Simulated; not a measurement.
# Pd2ISi2, revPBE with spin-orbit coupling: a self-consistent calculation at fixed positions

Program: an electronic-structure code (development build), plane waves with its own PAW datasets. The cell is a known structure type with other elements put in, at an estimated volume. It was generated, and needn't be a real material.

## Input

Lengths are in Å, energies in eV and positions fractional. Keys for the starting density, mixing and convergence are left out.

```yaml
crystal:
  lattice:
    - [0.0, 4.37735171, 0.0]
    - [4.37735171, 0.0, 0.0]
    - [2.18867535, 2.18867535, -5.379892]
  atoms:
    - { symbol: Pd, position: [0.75, 0.25, 0.5], spin: 1, spin_axis: [0.35263, 0.35263, -0.86678] }
    - { symbol: Pd, position: [0.25, 0.75, 0.5], spin: 1, spin_axis: [0.35263, 0.35263, -0.86678] }
    - { symbol: I, position: [0.0, 0.0, 0.0] }
    - { symbol: Si, position: [0.375, 0.375, 0.25] }
    - { symbol: Si, position: [0.625, 0.625, 0.75] }
kpoints:
  mp_grid: { grid: [5, 5, 4], shift: [0.0, 0.0, 0.5] }
magnetization:
  noncollinear: true
  spin_orbit: true
scf:
  occupations: { method: fermi_dirac, width: 0.0154 }
hamiltonian:
  pseudopotentials: { kind: paw_fr }
  xc: revpbe
basis:
  ecutwfc: 420
```

## Result

- Free energy: -22759.3294 eV per cell, -4551.8659 eV per atom (its zero depends on the PAW datasets)
- Energy extrapolated to zero smearing: -22759.3285 eV per cell
- Valence electrons: 61
- k-points at the start of the run: 30
- Spin: spinor wavefunctions, with every site's spin moment under 0.01 μB

Electrons near each atom are the smooth valence density's integral over a sphere (radii in Å: Pd 1.40, I 1.40, Si 1.40). The spheres may overlap, only waves up to 11 Å⁻¹ are summed, and the values aren't ionic charges.

| Atom | Electrons |
|---|---|
| Pd 1 | 17.25 |
| Pd 2 | 17.25 |
| I 3 | 14.98 |
| Si 4 | 3.13 |
| Si 5 | 3.13 |

Long-wave Fourier components of the smooth valence density, as its integral over the cell times exp(-iG·r), in electrons:

| h k l | d, Å | Re | Im |
|---|---|---|---|
| 0 0 1 | 5.380 | -17.0 | 0.00 |
| 0 1 0 | 4.055 | 9.76 | 0.00 |
| 1 0 0 | 4.055 | 9.76 | 0.00 |
| 0 1 1 | 4.055 | 9.76 | 0.00 |
| 1 0 1 | 4.055 | 9.76 | 0.00 |
| 1 -1 0 | 3.095 | -11.3 | 0.00 |
| 1 1 1 | 3.095 | -11.3 | 0.00 |
| 0 1 -1 | 2.774 | 10.5 | 0.00 |
| 1 0 -1 | 2.774 | 10.5 | 0.00 |
| 0 1 2 | 2.774 | 10.5 | 0.00 |
| 1 0 2 | 2.774 | 10.5 | 0.00 |
| 0 0 2 | 2.690 | 29.0 | 0.00 |
| 1 1 0 | 2.683 | 30.2 | 0.00 |
| 1 -1 1 | 2.683 | 30.2 | 0.00 |

This state isn't known to be the ground state.
